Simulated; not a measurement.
# LaS, r2SCAN: a self-consistent calculation at fixed positions

Program: an electronic-structure code (development build), plane waves with its own PAW datasets. The cell is a crystal's, with a point defect. It was generated, and needn't be a real material.

## Input

Lengths are in Å, energies in eV and positions fractional. Keys for the starting density, mixing and convergence are left out.

```yaml
crystal:
  lattice:
    - [0.016067, 3.146441, 3.059163]
    - [3.293192, -0.174657, 3.249887]
    - [3.233128, 3.277102, -0.114593]
  atoms:
    - { symbol: La, position: [0.995931, 0.003482, 0.987822] }
    - { symbol: S, position: [0.506536, 0.495053, 0.510896] }
kpoints:
  mp_grid: { grid: [5, 5, 5], shift: [0.5, 0.5, 0.0] }
magnetization:
  spin_polarized: false
scf:
  occupations: { method: methfessel_paxton, width: 0.0144 }
  lower_state_search: "off"
hamiltonian:
  pseudopotentials: { kind: paw }
  xc: r2scan
basis:
  ecutwfc: 500
```

## Result

- Free energy: -7174.3647 eV per cell, -3587.1824 eV per atom (its zero depends on the PAW datasets)
- Energy extrapolated to zero smearing: -7174.3647 eV per cell
- Valence electrons: 17
- k-points at the start of the run: 63
- Spin: not polarised

Electrons near each atom are the smooth valence density's integral over a sphere (radii in Å: La 1.40, S 1.32). The spheres may overlap, only waves up to 11 Å⁻¹ are summed, and the values aren't ionic charges.

| Atom | Electrons |
|---|---|
| La 1 | 8.05 |
| S 2 | 5.23 |

Long-wave Fourier components of the smooth valence density, as its integral over the cell times exp(-iG·r), in electrons:

| h k l | d, Å | Re | Im |
|---|---|---|---|
| 0 1 0 | 3.920 | 1.88 | -0.25 |
| 0 0 1 | 3.825 | 1.80 | 0.69 |
| 1 1 1 | 3.651 | 1.69 | 0.71 |
| 1 0 0 | 3.625 | 1.69 | 0.28 |
| 1 0 1 | 3.288 | 7.56 | 0.13 |
| 0 1 1 | 3.254 | 7.51 | 0.13 |
| 1 1 0 | 3.201 | 7.33 | -0.01 |
| 0 1 -1 | 2.409 | 4.11 | -0.09 |
| 1 -1 0 | 2.327 | 3.73 | 0.01 |
| 1 2 1 | 2.308 | 3.62 | 0.07 |
| 1 1 2 | 2.299 | 3.58 | 0.15 |
| 1 0 -1 | 2.257 | 3.38 | -0.07 |
| 2 1 1 | 2.193 | 3.08 | 0.07 |
| 1 -1 1 | 2.041 | 0.79 | 0.29 |

This state isn't known to be the ground state.
